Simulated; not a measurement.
# Ir2Eu4Ga6, PBE: a self-consistent calculation at fixed positions

Program: an electronic-structure code (development build), plane waves with its own PAW datasets. The cell is strained, with displaced atoms. It was generated, and needn't be a real material.

## Input

Lengths are in Å, energies in eV and positions fractional. Keys for the starting density, mixing and convergence are left out.

```yaml
crystal:
  lattice:
    - [5.48132, -0.009355, 0.019163]
    - [-2.748762, 4.742728, 0.005011]
    - [0.029329, 0.025789, 8.371954]
  atoms:
    - { symbol: Ir, position: [0.019174, 0.025478, 0.999975] }
    - { symbol: Ir, position: [0.995228, 0.995445, 0.511606] }
    - { symbol: Eu, position: [0.687293, 0.349011, 0.540526] }
    - { symbol: Eu, position: [0.320939, 0.679953, 0.05726] }
    - { symbol: Eu, position: [0.687607, 0.343991, 0.940301] }
    - { symbol: Eu, position: [0.342965, 0.677238, 0.44647] }
    - { symbol: Ga, position: [0.317332, 0.166522, 0.24883] }
    - { symbol: Ga, position: [0.176414, 0.309415, 0.748888] }
    - { symbol: Ga, position: [0.847708, 0.166421, 0.24278] }
    - { symbol: Ga, position: [0.672519, 0.8463, 0.734418] }
    - { symbol: Ga, position: [0.844687, 0.680663, 0.256494] }
    - { symbol: Ga, position: [0.131527, 0.787087, 0.747311] }
kpoints:
  mp_grid: { grid: [4, 4, 2], shift: [0.5, 0.0, 0.5] }
magnetization:
  spin_polarized: false
scf:
  occupations: { method: fermi_dirac }
  lower_state_search: "off"
hamiltonian:
  pseudopotentials: { kind: paw }
  xc: pbe
basis:
  ecutwfc: 420
```

## Result

- Free energy: -81616.2442 eV per cell, -6801.3537 eV per atom (its zero depends on the PAW datasets)
- Energy extrapolated to zero smearing: -81614.7643 eV per cell
- Valence electrons: 180
- k-points at the start of the run: 16
- Spin: not polarised

Electrons near each atom are the smooth valence density's integral over a sphere (radii in Å: Ir 1.40, Eu 1.40, Ga 1.40). The spheres may overlap, only waves up to 11 Å⁻¹ are summed, and the values aren't ionic charges.

| Atom | Electrons |
|---|---|
| Ir 1 | 16.09 |
| Ir 2 | 16.18 |
| Eu 3 | 14.95 |
| Eu 4 | 14.95 |
| Eu 5 | 14.94 |
| Eu 6 | 14.97 |
| Ga 7 | 12.38 |
| Ga 8 | 12.42 |
| Ga 9 | 12.39 |
| Ga 10 | 12.41 |
| Ga 11 | 12.36 |
| Ga 12 | 12.35 |

Long-wave Fourier components of the smooth valence density, as its integral over the cell times exp(-iG·r), in electrons:

| h k l | d, Å | Re | Im |
|---|---|---|---|
| 0 0 1 | 8.372 | -2.02 | 0.13 |
| 1 -1 0 | 4.752 | 12.0 | 0.40 |
| 0 1 0 | 4.738 | 11.9 | 0.76 |
| 1 0 0 | 4.737 | 19.5 | 0.08 |
| 0 0 2 | 4.186 | 0.99 | -2.72 |
| 1 0 1 | 4.139 | 3.38 | -2.37 |
| 1 -1 1 | 4.138 | -5.61 | 0.35 |
| 0 1 1 | 4.134 | -3.60 | -5.38 |
| 1 -1 -1 | 4.127 | 1.06 | -0.54 |
| 0 1 -1 | 4.112 | 4.66 | -2.76 |
| 1 0 -1 | 4.107 | 0.47 | -5.21 |
| 1 0 2 | 3.151 | -7.26 | -1.40 |
| 0 1 2 | 3.147 | -2.24 | -5.30 |
| 1 -1 2 | 3.146 | -4.16 | -2.52 |

This state isn't known to be the ground state.
